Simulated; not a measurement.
# Cr3In, a composed functional: a self-consistent calculation at fixed positions

Program: an electronic-structure code (development build), plane waves with its own PAW datasets. The cell is a known structure type with other elements put in, at an estimated volume. It was generated, and needn't be a real material.

## Input

Lengths are in Å, energies in eV and positions fractional. Keys for the starting density, mixing and convergence are left out.

```yaml
crystal:
  lattice:
    - [4.179844, 0.0, 0.0]
    - [0.0, 4.179844, 0.0]
    - [0.0, 0.0, 4.179844]
  atoms:
    - { symbol: Cr, position: [0.0, 0.5, 0.5], spin: 3.0 }
    - { symbol: Cr, position: [0.5, 0.0, 0.5], spin: 3.0 }
    - { symbol: Cr, position: [0.5, 0.5, 0.0], spin: 3.0 }
    - { symbol: In, position: [0.0, 0.0, 0.0] }
kpoints:
  mp_grid: { grid: [3, 3, 3], shift: [0, 0, 0] }
magnetization:
  spin_polarized: true
scf:
  occupations: { method: fermi_dirac }
hamiltonian:
  pseudopotentials: { kind: paw }
  xc: { exchange: pbesol, correlation: pbesol, exx: { coeff: 0.12 } }
basis:
  ecutwfc: 420
```

## Result

The hybrid ran on the mesh above. Its free energy and density were then corrected to a 4×4×4 mesh, by adding the change that a PBEsol run showed between the two meshes.

- Free energy: -15592.6143 eV per cell, -3898.1536 eV per atom (its zero depends on the PAW datasets)
- Valence electrons: 55
- Spin: collinear
- Total spin moment of the cell: about 4.2 μB

Electrons near each atom are the smooth valence density's integral over a sphere (radii in Å: Cr 1.40, In 1.40). The spheres may overlap, only waves up to 11 Å⁻¹ are summed, and the values aren't ionic charges. The spin moments are the program's own, from other spheres that don't overlap.

| Atom | Electrons | Spin moment, μB |
|---|---|---|
| Cr 1 | 13.04 | 3.74 |
| Cr 2 | 13.04 | 3.74 |
| Cr 3 | 13.05 | -3.79 |
| In 4 | 11.61 | -0.04 |

Long-wave Fourier components of the smooth valence density, as its integral over the cell times exp(-iG·r), in electrons:

| h k l | d, Å | Re | Im |
|---|---|---|---|
| 0 0 1 | 4.180 | -1.62 | 0.00 |
| 0 1 0 | 4.180 | -1.62 | 0.00 |
| 1 0 0 | 4.180 | -1.62 | 0.00 |
| 0 1 1 | 2.956 | -1.82 | 0.00 |
| 0 1 -1 | 2.956 | -1.82 | 0.00 |
| 1 0 1 | 2.956 | -1.82 | 0.00 |
| 1 0 -1 | 2.956 | -1.82 | 0.00 |
| 1 1 0 | 2.956 | -1.79 | 0.00 |
| 1 -1 0 | 2.956 | -1.79 | 0.00 |
| 1 1 1 | 2.413 | 29.9 | 0.00 |
| 1 1 -1 | 2.413 | 29.9 | 0.00 |
| 1 -1 1 | 2.413 | 29.9 | 0.00 |
| 1 -1 -1 | 2.413 | 29.9 | 0.00 |
| 0 0 2 | 2.090 | 25.9 | 0.00 |

This state isn't known to be the ground state.
